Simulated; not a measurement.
# Br4Rb2, r2SCAN: a self-consistent calculation at fixed positions

Program: an electronic-structure code (development build), plane waves with its own PAW datasets. The cell is a known structure type with other elements put in, then strained and with its atoms displaced. It was generated, and needn't be a real material.

## Input

Lengths are in Å, energies in eV and positions fractional. Keys for the starting density, mixing and convergence are left out.

```yaml
crystal:
  lattice:
    - [2.178338, 3.819493, -0.041134]
    - [-2.188119, 3.825139, -0.128907]
    - [0.276667, -0.30945, 13.570821]
  atoms:
    - { symbol: Br, position: [0.323811, 0.344413, 0.996224] }
    - { symbol: Br, position: [0.66122, 0.672821, 0.494962] }
    - { symbol: Rb, position: [0.336285, 0.322652, 0.372722] }
    - { symbol: Rb, position: [0.675604, 0.634371, 0.87141] }
    - { symbol: Br, position: [0.988121, 0.987862, 0.251211] }
    - { symbol: Br, position: [0.986047, 0.016954, 0.75066] }
kpoints:
  mp_grid: { grid: [5, 5, 2], shift: [0.0, 0.5, 0.5] }
magnetization:
  spin_polarized: false
scf:
  occupations: { method: fermi_dirac, width: 0.0432 }
  lower_state_search: "off"
hamiltonian:
  pseudopotentials: { kind: paw }
  xc: r2scan
basis:
  ecutwfc: 500
```

## Result

- Free energy: -17731.1309 eV per cell, -2955.1885 eV per atom (its zero depends on the PAW datasets)
- Energy extrapolated to zero smearing: -17731.0702 eV per cell
- Valence electrons: 46
- k-points at the start of the run: 25
- Spin: not polarised

Electrons near each atom are the smooth valence density's integral over a sphere (radii in Å: Br 1.40, Rb 1.40). The spheres may overlap, only waves up to 11 Å⁻¹ are summed, and the values aren't ionic charges.

| Atom | Electrons |
|---|---|
| Br 1 | 5.98 |
| Br 2 | 5.98 |
| Rb 3 | 7.57 |
| Rb 4 | 7.58 |
| Br 5 | 5.98 |
| Br 6 | 6.00 |

Long-wave Fourier components of the smooth valence density, as its integral over the cell times exp(-iG·r), in electrons:

| h k l | d, Å | Re | Im |
|---|---|---|---|
| 0 0 1 | 13.552 | -0.07 | -0.01 |
| 0 0 2 | 6.776 | -0.56 | 15.6 |
| 0 0 3 | 4.517 | -0.04 | -0.23 |
| 1 1 0 | 3.819 | -0.87 | 0.05 |
| 0 1 0 | 3.791 | -2.00 | -0.74 |
| 1 0 0 | 3.787 | -1.08 | 0.68 |
| 1 1 -1 | 3.720 | -6.48 | -0.36 |
| 0 1 -1 | 3.707 | 4.12 | 0.14 |
| 1 0 1 | 3.659 | -5.82 | -0.18 |
| 1 0 -1 | 3.635 | 6.88 | -0.65 |
| 1 1 1 | 3.634 | 7.68 | 0.98 |
| 0 1 1 | 3.598 | -6.28 | -1.47 |
| 1 1 -2 | 3.393 | -10.7 | 4.12 |
| 0 1 -2 | 3.393 | -10.9 | 5.67 |

This state isn't known to be the ground state.
